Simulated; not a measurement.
# C3OH5, a composed functional: a self-consistent calculation at fixed positions

Program: an electronic-structure code (development build), plane waves with its own PAW datasets. The system is an isolated atom, molecule or cluster in a periodic box.

## Input

Lengths are in Å, energies in eV and positions fractional. Keys for the starting density, mixing and convergence are left out.

```yaml
crystal:
  lattice:
    - [11.600151, 0.0, 0.0]
    - [0.0, 12.649125, 0.0]
    - [0.0, 0.0, 11.68577]
  atoms:
    - { symbol: C, position: [0.565989078, 0.42401605, 0.460438808] }
    - { symbol: C, position: [0.539446234, 0.498464935, 0.532325689] }
    - { symbol: C, position: [0.47019582, 0.592255819, 0.493642412] }
    - { symbol: O, position: [0.525861512, 0.645978847, 0.408247709], spin: 1.0 }
    - { symbol: H, position: [0.614759115, 0.354021153, 0.487665905] }
    - { symbol: H, position: [0.540271062, 0.426115816, 0.3707101] }
    - { symbol: H, position: [0.566803391, 0.4882684, 0.6292899] }
    - { symbol: H, position: [0.455317755, 0.643327583, 0.564263252] }
    - { symbol: H, position: [0.385240885, 0.568169146, 0.467381004] }
kpoints:
  mp_grid: { grid: [1, 1, 1], shift: [0, 0, 0] }
magnetization:
  spin_polarized: true
scf:
  occupations: { method: fermi_dirac, width: 0.0424 }
hamiltonian:
  pseudopotentials: { kind: paw }
  xc: { exchange: pbe, correlation: pbe, exx: { coeff: 0.196 } }
basis:
  ecutwfc: 420
```

## Result

- Free energy: -1396.6661 eV per cell, -155.1851 eV per atom (its zero depends on the PAW datasets)
- Valence electrons: 23
- k-points at the start of the run: 1
- Spin: collinear
- Total spin moment of the cell: about 1.0 μB

Electrons near each atom are the smooth valence density's integral over a sphere (radii in Å: C 1.06, O 0.95, H 0.66). The spheres may overlap, only waves up to 11 Å⁻¹ are summed, and the values aren't ionic charges. The spin moments are the program's own, from other spheres that don't overlap.

| Atom | Electrons | Spin moment, μB |
|---|---|---|
| C 1 | 4.64 | 0.00 |
| C 2 | 4.62 | 0.00 |
| C 3 | 5.01 | 0.00 |
| O 4 | 5.61 | 0.52 |
| H 5 | 0.86 | 0.00 |
| H 6 | 0.87 | 0.00 |
| H 7 | 0.77 | 0.00 |
| H 8 | 0.90 | 0.04 |
| H 9 | 0.89 | 0.02 |

Long-wave Fourier components of the smooth valence density, as its integral over the cell times exp(-iG·r), in electrons:

| h k l | d, Å | Re | Im |
|---|---|---|---|
| 0 1 0 | 12.649 | -18.0 | 4.93 |
| 0 0 1 | 11.686 | -20.4 | -3.56 |
| 1 0 0 | 11.600 | -21.0 | 3.18 |
| 0 1 1 | 8.584 | 17.9 | -2.10 |
| 0 1 -1 | 8.584 | 14.3 | -6.23 |
| 1 1 0 | 8.549 | 17.8 | -7.48 |
| 1 -1 0 | 8.549 | 15.1 | 2.36 |
| 1 0 1 | 8.233 | 19.3 | 0.63 |
| 1 0 -1 | 8.233 | 18.0 | -6.04 |
| 1 1 1 | 6.900 | -18.1 | 4.59 |
| 1 1 -1 | 6.900 | -13.9 | 8.11 |
| 1 -1 1 | 6.900 | -11.9 | -4.08 |
| 1 -1 -1 | 6.900 | -14.8 | 0.09 |
| 0 2 0 | 6.325 | 7.03 | -5.47 |

This state isn't known to be the ground state.
